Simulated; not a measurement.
# RuO2, LDA with spin-orbit coupling: a self-consistent calculation at fixed positions

Program: an electronic-structure code (development build), plane waves with its own PAW datasets. The cell is a known structure type with other elements put in, at an estimated volume. It was generated, and needn't be a real material.

## Input

Lengths are in Å, energies in eV and positions fractional. Keys for the starting density, mixing and convergence are left out.

```yaml
crystal:
  lattice:
    - [0.0, 2.35089, 2.35089]
    - [2.35089, 0.0, 2.35089]
    - [2.35089, 2.35089, 0.0]
  atoms:
    - { symbol: Ru, position: [0.0, 0.0, 0.0], spin: 2, spin_axis: [0.70711, 0.70711, 0.0] }
    - { symbol: O, position: [0.25, 0.25, 0.25] }
    - { symbol: O, position: [0.75, 0.75, 0.75] }
kpoints:
  mp_grid: { grid: [7, 7, 7], shift: [0.0, 0.0, 0.0] }
magnetization:
  noncollinear: true
  spin_orbit: true
scf:
  occupations: { method: methfessel_paxton, width: 0.2483 }
hamiltonian:
  pseudopotentials: { kind: paw_fr }
  xc: lda
basis:
  ecutwfc: 420
```

## Result

- Free energy: -6868.2206 eV per cell, -2289.4069 eV per atom (its zero depends on the PAW datasets)
- Energy extrapolated to zero smearing: -6868.2211 eV per cell
- Valence electrons: 28
- k-points at the start of the run: 64
- Spin: spinor wavefunctions, with every site's spin moment under 0.01 μB

Electrons near each atom are the smooth valence density's integral over a sphere (radii in Å: Ru 1.40, O 0.95). The spheres may overlap, only waves up to 11 Å⁻¹ are summed, and the values aren't ionic charges.

| Atom | Electrons |
|---|---|
| Ru 1 | 15.91 |
| O 2 | 5.76 |
| O 3 | 5.76 |

Long-wave Fourier components of the smooth valence density, as the integral over the cell of the density times exp(-iG·r), in electrons:

| h k l | d, Å | Re | Im |
|---|---|---|---|
| 0 0 1 | 2.715 | 8.65 | 0.00 |
| 0 1 0 | 2.715 | 8.65 | 0.00 |
| 1 0 0 | 2.715 | 8.65 | 0.00 |
| 1 1 1 | 2.715 | 8.65 | 0.00 |
| 0 1 1 | 2.351 | 0.12 | 0.00 |
| 1 0 1 | 2.351 | 0.12 | 0.00 |
| 1 1 0 | 2.351 | 0.12 | 0.00 |
| 0 1 -1 | 1.662 | 8.44 | 0.00 |
| 1 0 -1 | 1.662 | 8.44 | 0.00 |
| 1 1 2 | 1.662 | 8.44 | 0.00 |
| 1 2 1 | 1.662 | 8.44 | 0.00 |
| 1 -1 0 | 1.662 | 8.44 | 0.00 |
| 2 1 1 | 1.662 | 8.44 | 0.00 |
| 0 1 2 | 1.418 | 2.64 | 0.00 |

This state isn't known to be the ground state.
